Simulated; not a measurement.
# As6Ca2, r2SCAN: a self-consistent calculation at fixed positions

Program: an electronic-structure code (development build), plane waves with its own PAW datasets. The cell is a crystal's, with a point defect. It was generated, and needn't be a real material.

## Input

Lengths are in Å, energies in eV and positions fractional. Keys for the starting density, mixing and convergence are left out.

```yaml
crystal:
  lattice:
    - [6.125167, 0.001688, 0.046691]
    - [1.508856, 5.798559, -0.029596]
    - [1.084932, 1.815454, 5.586523]
  atoms:
    - { symbol: As, position: [0.312157, 0.365879, 0.358604] }
    - { symbol: Ca, position: [0.717733, 0.621805, 0.631089] }
    - { symbol: As, position: [0.008739, 0.209302, 0.995162] }
    - { symbol: As, position: [0.971467, 0.842766, 0.975308] }
    - { symbol: As, position: [0.14933, 0.799048, 0.595626] }
    - { symbol: Ca, position: [0.845281, 0.19675, 0.399301] }
    - { symbol: As, position: [0.412369, 0.237948, 0.898824] }
    - { symbol: As, position: [0.608505, 0.829433, 0.030437] }
kpoints:
  mp_grid: { grid: [3, 3, 3], shift: [0.0, 0.0, 0.5] }
magnetization:
  spin_polarized: false
scf:
  occupations: { method: fermi_dirac }
  lower_state_search: "off"
hamiltonian:
  pseudopotentials: { kind: paw }
  xc: r2scan
basis:
  ecutwfc: 500
```

## Result

- Free energy: -32830.8987 eV per cell, -4103.8623 eV per atom (its zero depends on the PAW datasets)
- Energy extrapolated to zero smearing: -32830.8457 eV per cell
- Valence electrons: 110
- k-points at the start of the run: 14
- Spin: not polarised

Electrons near each atom are the smooth valence density's integral over a sphere (radii in Å: As 1.40, Ca 1.40). The spheres may overlap, only waves up to 11 Å⁻¹ are summed, and the values aren't ionic charges.

| Atom | Electrons |
|---|---|
| As 1 | 13.68 |
| Ca 2 | 8.38 |
| As 3 | 14.34 |
| As 4 | 14.39 |
| As 5 | 14.06 |
| Ca 6 | 8.67 |
| As 7 | 13.99 |
| As 8 | 14.32 |

Long-wave Fourier components of the smooth valence density, as its integral over the cell times exp(-iG·r), in electrons:

| h k l | d, Å | Re | Im |
|---|---|---|---|
| 1 0 0 | 5.889 | 10.5 | -5.41 |
| 0 0 1 | 5.591 | 18.5 | 6.05 |
| 0 1 0 | 5.526 | 9.90 | -2.59 |
| 0 1 1 | 4.707 | 6.45 | 0.99 |
| 1 1 0 | 4.516 | -1.74 | 11.4 |
| 1 0 1 | 4.308 | 1.03 | 11.8 |
| 1 1 1 | 4.284 | -17.2 | 0.36 |
| 1 0 -1 | 3.841 | 0.84 | 7.48 |
| 1 -1 0 | 3.673 | 23.9 | -0.06 |
| 0 1 -1 | 3.444 | 29.3 | -6.00 |
| 1 -1 -1 | 3.271 | -6.78 | 10.5 |
| 1 1 -1 | 3.049 | -16.7 | -4.31 |
| 2 0 0 | 2.944 | 9.18 | 1.91 |
| 1 -1 1 | 2.902 | 33.2 | 6.21 |

This state isn't known to be the ground state.
